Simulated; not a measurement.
# RuCl3, r2SCAN: a self-consistent calculation at fixed positions

Program: an electronic-structure code (development build), plane waves with its own PAW datasets. The system is an isolated atom, molecule or cluster in a periodic box.

## Input

Lengths are in Å, energies in eV and positions fractional. Keys for the starting density, mixing and convergence are left out.

```yaml
crystal:
  lattice:
    - [11.758039, 0.0, 0.0]
    - [0.0, 11.935427, 0.0]
    - [0.0, 0.0, 10.435999]
  atoms:
    - { symbol: Ru, position: [0.535726118, 0.481978395, 0.541747107], spin: 2 }
    - { symbol: Cl, position: [0.630376133, 0.364130412, 0.416448082] }
    - { symbol: Cl, position: [0.369623867, 0.39761592, 0.583551918] }
    - { symbol: Cl, position: [0.494094759, 0.635869588, 0.423722756] }
kpoints:
  mp_grid: { grid: [1, 1, 1], shift: [0.0, 0.0, 0.0] }
magnetization:
  spin_polarized: true
scf:
  occupations: { method: fermi_dirac }
hamiltonian:
  pseudopotentials: { kind: paw }
  xc: r2scan
total_charge: 1
basis:
  ecutwfc: 500
```

## Result

- Free energy: -9134.6415 eV per cell, -2283.6604 eV per atom (its zero depends on the PAW datasets)
- Energy extrapolated to zero smearing: -9134.6252 eV per cell
- Valence electrons: 36
- k-points at the start of the run: 1
- Spin: collinear
- Total spin moment of the cell: about 2.0 μB

Electrons near each atom are the smooth valence density's integral over a sphere (radii in Å: Ru 1.40, Cl 1.28). The spheres may overlap, only waves up to 11 Å⁻¹ are summed, and the values aren't ionic charges. The spin moments are the program's own, from other spheres that don't overlap.

| Atom | Electrons | Spin moment, μB |
|---|---|---|
| Ru 1 | 14.79 | 1.27 |
| Cl 2 | 6.09 | 0.13 |
| Cl 3 | 6.08 | 0.12 |
| Cl 4 | 6.06 | 0.10 |

Long-wave Fourier components of the smooth valence density, as its integral over the cell times exp(-iG·r), in electrons:

| h k l | d, Å | Re | Im |
|---|---|---|---|
| 0 1 0 | 11.935 | -28.7 | -5.62 |
| 1 0 0 | 11.758 | -30.1 | 3.01 |
| 0 0 1 | 10.436 | -31.2 | 0.76 |
| 1 1 0 | 8.376 | 25.6 | 0.41 |
| 1 -1 0 | 8.376 | 23.1 | -5.05 |
| 0 1 1 | 7.856 | 27.3 | 2.57 |
| 0 1 -1 | 7.856 | 23.1 | 6.78 |
| 1 0 1 | 7.805 | 29.9 | -3.52 |
| 1 0 -1 | 7.805 | 22.7 | -2.14 |
| 1 1 1 | 6.532 | -27.0 | -1.04 |
| 1 1 -1 | 6.532 | -18.1 | 0.94 |
| 1 -1 1 | 6.532 | -20.7 | 9.23 |
| 1 -1 -1 | 6.532 | -20.3 | -0.15 |
| 0 2 0 | 5.968 | 13.3 | 8.56 |

This state isn't known to be the ground state.
